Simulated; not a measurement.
# C2B4Tb2Ni4, PBE: a self-consistent calculation at fixed positions

Program: an electronic-structure code (development build), plane waves with its own PAW datasets. The cell is strained, with displaced atoms. It was generated, and needn't be a real material.

## Input

Lengths are in Å, energies in eV and positions fractional. Keys for the starting density, mixing and convergence are left out.

```yaml
crystal:
  lattice:
    - [-1.780524, 1.739278, 5.344256]
    - [3.590307, 0.004126, 0.008533]
    - [0.008252, 7.1392, -0.059023]
  atoms:
    - { symbol: C, position: [0.994518, 0.077289, 0.99032] }
    - { symbol: C, position: [0.991681, 0.010291, 0.474511] }
    - { symbol: B, position: [0.303508, 0.122037, 0.93368] }
    - { symbol: B, position: [0.280209, 0.137989, 0.429194] }
    - { symbol: B, position: [0.674108, 0.830089, 0.574352] }
    - { symbol: B, position: [0.722718, 0.846117, 0.05435] }
    - { symbol: Tb, position: [0.019786, 0.471738, 0.241979] }
    - { symbol: Tb, position: [0.003099, 0.538868, 0.750377] }
    - { symbol: Ni, position: [0.526735, 0.243927, 0.63386] }
    - { symbol: Ni, position: [0.459858, 0.212906, 0.13384] }
    - { symbol: Ni, position: [0.516835, 0.804959, 0.868474] }
    - { symbol: Ni, position: [0.499982, 0.740043, 0.375397] }
kpoints:
  mp_grid: { grid: [4, 5, 3], shift: [0.5, 0.0, 0.0] }
magnetization:
  spin_polarized: false
scf:
  occupations: { method: fermi_dirac }
  lower_state_search: "off"
hamiltonian:
  pseudopotentials: { kind: paw }
  xc: pbe
basis:
  ecutwfc: 420
```

## Result

- Free energy: -44365.3151 eV per cell, -3697.1096 eV per atom (its zero depends on the PAW datasets)
- Energy extrapolated to zero smearing: -44364.5099 eV per cell
- Valence electrons: 130
- k-points at the start of the run: 30
- Spin: not polarised

Electrons near each atom are the smooth valence density's integral over a sphere (radii in Å: C 1.06, B 1.15, Tb 1.40, Ni 1.38). The spheres may overlap, only waves up to 11 Å⁻¹ are summed, and the values aren't ionic charges.

| Atom | Electrons |
|---|---|
| C 1 | 4.08 |
| C 2 | 3.98 |
| B 3 | 3.23 |
| B 4 | 3.15 |
| B 5 | 3.25 |
| B 6 | 3.21 |
| Tb 7 | 17.07 |
| Tb 8 | 16.96 |
| Ni 9 | 18.20 |
| Ni 10 | 18.12 |
| Ni 11 | 18.33 |
| Ni 12 | 18.03 |

Long-wave Fourier components of the smooth valence density, as its integral over the cell times exp(-iG·r), in electrons:

| h k l | d, Å | Re | Im |
|---|---|---|---|
| 0 0 1 | 6.807 | 0.57 | 0.39 |
| 1 0 0 | 5.363 | -28.8 | -1.74 |
| 1 0 1 | 5.011 | -6.27 | -4.44 |
| 1 0 -1 | 3.704 | 9.07 | -1.75 |
| 0 1 0 | 3.409 | -7.99 | -0.70 |
| 0 0 2 | 3.403 | -20.1 | 0.23 |
| 1 -1 0 | 3.400 | -21.0 | 2.24 |
| 1 0 2 | 3.370 | -15.4 | 1.54 |
| 0 1 1 | 3.174 | 0.13 | 0.23 |
| 1 -1 1 | 3.164 | 4.06 | -6.14 |
| 0 1 -1 | 2.937 | 9.45 | -3.70 |
| 1 -1 -1 | 2.932 | -7.08 | 5.77 |
| 2 0 1 | 2.799 | 7.03 | 7.08 |
| 2 0 0 | 2.681 | 70.2 | -3.54 |

This state isn't known to be the ground state.
